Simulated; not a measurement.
# Yb2Os4Si4, PBE: a self-consistent calculation at fixed positions

Program: an electronic-structure code (development build), plane waves with its own PAW datasets. The cell is strained, with displaced atoms. It was generated, and needn't be a real material.

## Input

Lengths are in Å, energies in eV and positions fractional. Keys for the starting density, mixing and convergence are left out.

```yaml
crystal:
  lattice:
    - [-2.049749, 6.522275, 4.985361]
    - [4.262715, 0.044592, 0.012599]
    - [2.138934, 2.016227, -4.744515]
  atoms:
    - { symbol: Yb, position: [0.003506, 0.987761, 0.019209] }
    - { symbol: Yb, position: [0.49855, 0.987687, 0.518926] }
    - { symbol: Os, position: [0.360274, 0.28866, 0.866514] }
    - { symbol: Os, position: [0.884538, 0.232003, 0.387331] }
    - { symbol: Os, position: [0.125822, 0.703268, 0.656842] }
    - { symbol: Os, position: [0.62303, 0.766236, 0.145009] }
    - { symbol: Si, position: [0.200458, 0.327048, 0.464962] }
    - { symbol: Si, position: [0.68281, 0.363241, 0.938796] }
    - { symbol: Si, position: [0.316955, 0.617745, 0.057129] }
    - { symbol: Si, position: [0.830101, 0.623764, 0.574208] }
kpoints:
  mp_grid: { grid: [3, 5, 4], shift: [0.5, 0.0, 0.0] }
magnetization:
  spin_polarized: false
scf:
  occupations: { method: fermi_dirac }
  lower_state_search: "off"
hamiltonian:
  pseudopotentials: { kind: paw }
  xc: pbe
basis:
  ecutwfc: 420
```

## Result

- Free energy: -75675.6985 eV per cell, -7567.5699 eV per atom (its zero depends on the PAW datasets)
- Energy extrapolated to zero smearing: -75675.5097 eV per cell
- Valence electrons: 128
- k-points at the start of the run: 31
- Spin: not polarised

Electrons near each atom are the smooth valence density's integral over a sphere (radii in Å: Yb 1.40, Os 1.40, Si 1.40). The spheres may overlap, only waves up to 11 Å⁻¹ are summed, and the values aren't ionic charges.

| Atom | Electrons |
|---|---|
| Yb 1 | 22.01 |
| Yb 2 | 22.02 |
| Os 3 | 15.24 |
| Os 4 | 14.96 |
| Os 5 | 15.17 |
| Os 6 | 14.95 |
| Si 7 | 4.09 |
| Si 8 | 3.75 |
| Si 9 | 4.25 |
| Si 10 | 4.01 |

Long-wave Fourier components of the smooth valence density, as its integral over the cell times exp(-iG·r), in electrons:

| h k l | d, Å | Re | Im |
|---|---|---|---|
| 1 0 0 | 7.965 | 1.33 | -2.70 |
| 0 0 1 | 4.987 | -0.42 | 2.41 |
| 1 0 -1 | 4.805 | -11.0 | -0.39 |
| 2 0 0 | 3.982 | 32.0 | -0.24 |
| 0 1 0 | 3.903 | 28.9 | 2.25 |
| 1 -1 -1 | 3.889 | 32.4 | 2.03 |
| 1 0 1 | 3.817 | 35.5 | -4.27 |
| 0 1 1 | 3.748 | 0.08 | -4.41 |
| 1 -1 0 | 3.696 | 1.09 | 6.81 |
| 2 0 -1 | 3.582 | -1.51 | -0.35 |
| 1 1 0 | 3.341 | -1.50 | 3.34 |
| 2 -1 -1 | 3.287 | -0.39 | -7.09 |
| 1 1 1 | 3.046 | 0.85 | 0.72 |
| 2 -1 0 | 2.983 | 2.05 | -4.03 |

This state isn't known to be the ground state.
